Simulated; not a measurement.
# Be2Li2P2, HSE06: a self-consistent calculation at fixed positions

Program: an electronic-structure code (development build), plane waves with its own PAW datasets. The cell is strained, with displaced atoms. It was generated, and needn't be a real material.

## Input

Lengths are in Å, energies in eV and positions fractional. Keys for the starting density, mixing and convergence are left out.

```yaml
crystal:
  lattice:
    - [3.526043, -0.032672, -0.143173]
    - [-0.032672, 3.496028, 0.003363]
    - [-0.238767, 0.005608, 5.765985]
  atoms:
    - { symbol: Be, position: [0.011065, 0.992569, 0.014416] }
    - { symbol: Be, position: [0.495079, 0.475859, 0.983667] }
    - { symbol: Li, position: [0.458925, 0.010168, 0.654805] }
    - { symbol: Li, position: [0.986386, 0.497252, 0.336042] }
    - { symbol: P, position: [0.493561, 0.010752, 0.235533] }
    - { symbol: P, position: [0.01041, 0.499872, 0.772169] }
kpoints:
  mp_grid: { grid: [4, 4, 2], shift: [0, 0, 0] }
magnetization:
  spin_polarized: false
scf:
  occupations: { method: fermi_dirac, width: 0.0787 }
hamiltonian:
  pseudopotentials: { kind: paw }
  xc: hse06
basis:
  ecutwfc: 420
```

## Result

The hybrid ran on the mesh above. Its free energy and density were then corrected to a 5×5×3 mesh, by adding the change that a PBE run showed between the two meshes.

- Free energy: -2110.9179 eV per cell, -351.8197 eV per atom (its zero depends on the PAW datasets)
- Valence electrons: 20
- k-points at the start of the run: 20
- Spin: not polarised

Electrons near each atom are the smooth valence density's integral over a sphere (radii in Å: Be 1.31, Li 1.40, P 1.39). The spheres may overlap, only waves up to 11 Å⁻¹ are summed, and the values aren't ionic charges.

| Atom | Electrons |
|---|---|
| Be 1 | 2.40 |
| Be 2 | 2.42 |
| Li 3 | 3.02 |
| Li 4 | 3.03 |
| P 5 | 4.87 |
| P 6 | 4.89 |

Long-wave Fourier components of the smooth valence density, as the integral over the cell of the density times exp(-iG·r), in electrons:

| h k l | d, Å | Re | Im |
|---|---|---|---|
| 0 0 1 | 5.752 | 1.02 | -0.10 |
| 1 0 0 | 3.517 | 0.06 | -0.70 |
| 0 1 0 | 3.496 | -0.01 | -0.44 |
| 1 0 -1 | 3.116 | -0.45 | -0.73 |
| 0 1 1 | 2.988 | -0.21 | -0.65 |
| 0 1 -1 | 2.986 | -0.13 | 0.66 |
| 1 0 1 | 2.897 | 0.72 | 0.33 |
| 0 0 2 | 2.876 | -3.78 | 0.08 |
| 1 -1 0 | 2.502 | -4.86 | -0.80 |
| 1 1 0 | 2.457 | -4.76 | -0.33 |
| 1 -1 -1 | 2.346 | 1.86 | 0.15 |
| 1 0 -2 | 2.321 | 0.33 | -3.07 |
| 1 1 -1 | 2.307 | 1.92 | 0.24 |
| 1 -1 1 | 2.247 | 2.02 | 0.40 |

This state isn't known to be the ground state.
